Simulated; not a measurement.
# S4Cd2Si2, a composed functional: a self-consistent calculation at fixed positions

Program: an electronic-structure code (development build), plane waves with its own PAW datasets. The cell is a known structure type with other elements put in, at an estimated volume. It was generated, and needn't be a real material.

## Input

Lengths are in Å, energies in eV and positions fractional. Keys for the starting density, mixing and convergence are left out.

```yaml
crystal:
  lattice:
    - [0.0, 5.65629, 0.0]
    - [5.65629, 0.0, 0.0]
    - [2.828145, 2.828145, -5.431634]
  atoms:
    - { symbol: S, position: [0.375, 0.375, 0.75] }
    - { symbol: S, position: [0.625, 0.125, 0.25] }
    - { symbol: S, position: [0.875, 0.875, 0.75] }
    - { symbol: S, position: [0.125, 0.625, 0.25] }
    - { symbol: Cd, position: [0.0, 0.0, 0.0] }
    - { symbol: Cd, position: [0.75, 0.25, 0.5] }
    - { symbol: Si, position: [0.5, 0.5, 0.0] }
    - { symbol: Si, position: [0.25, 0.75, 0.5] }
kpoints:
  mp_grid: { grid: [4, 4, 4], shift: [0.0, 0.0, 0.5] }
magnetization:
  spin_polarized: false
scf:
  occupations: { method: fermi_dirac }
  lower_state_search: "off"
hamiltonian:
  pseudopotentials: { kind: paw }
  xc: { exchange: pbe, correlation: pbe }
basis:
  ecutwfc: 420
```

## Result

- Free energy: -21388.2509 eV per cell, -2673.5314 eV per atom (its zero depends on the PAW datasets)
- Energy extrapolated to zero smearing: -21388.2174 eV per cell
- Valence electrons: 72
- k-points at the start of the run: 11
- Spin: not polarised

Electrons near each atom are the smooth valence density's integral over a sphere (radii in Å: S 1.32, Cd 1.40, Si 1.40). The spheres may overlap, only waves up to 11 Å⁻¹ are summed, and the values aren't ionic charges.

| Atom | Electrons |
|---|---|
| S 1 | 5.48 |
| S 2 | 5.48 |
| S 3 | 5.48 |
| S 4 | 5.48 |
| Cd 5 | 18.98 |
| Cd 6 | 18.98 |
| Si 7 | 3.15 |
| Si 8 | 3.15 |

Long-wave Fourier components of the smooth valence density, as its integral over the cell times exp(-iG·r), in electrons:

| h k l | d, Å | Re | Im |
|---|---|---|---|
| 0 1 0 | 5.017 | 14.6 | -14.6 |
| 0 1 1 | 5.017 | 14.6 | 14.6 |
| 1 0 0 | 5.017 | 14.6 | 14.6 |
| 1 0 1 | 5.017 | 14.6 | -14.6 |
| 1 1 0 | 3.221 | 30.5 | 11.9 |
| 1 1 2 | 3.221 | 30.5 | -11.9 |
| 1 -1 1 | 3.221 | 30.5 | 11.9 |
| 1 -1 -1 | 3.221 | 30.5 | -11.9 |
| 0 1 2 | 3.050 | 12.5 | -12.5 |
| 0 1 -1 | 3.050 | 12.5 | 12.5 |
| 1 0 2 | 3.050 | 12.5 | 12.5 |
| 1 0 -1 | 3.050 | 12.5 | -12.5 |
| 0 2 1 | 2.828 | 18.1 | 0.00 |
| 2 0 1 | 2.828 | 18.1 | 0.00 |

This state isn't known to be the ground state.
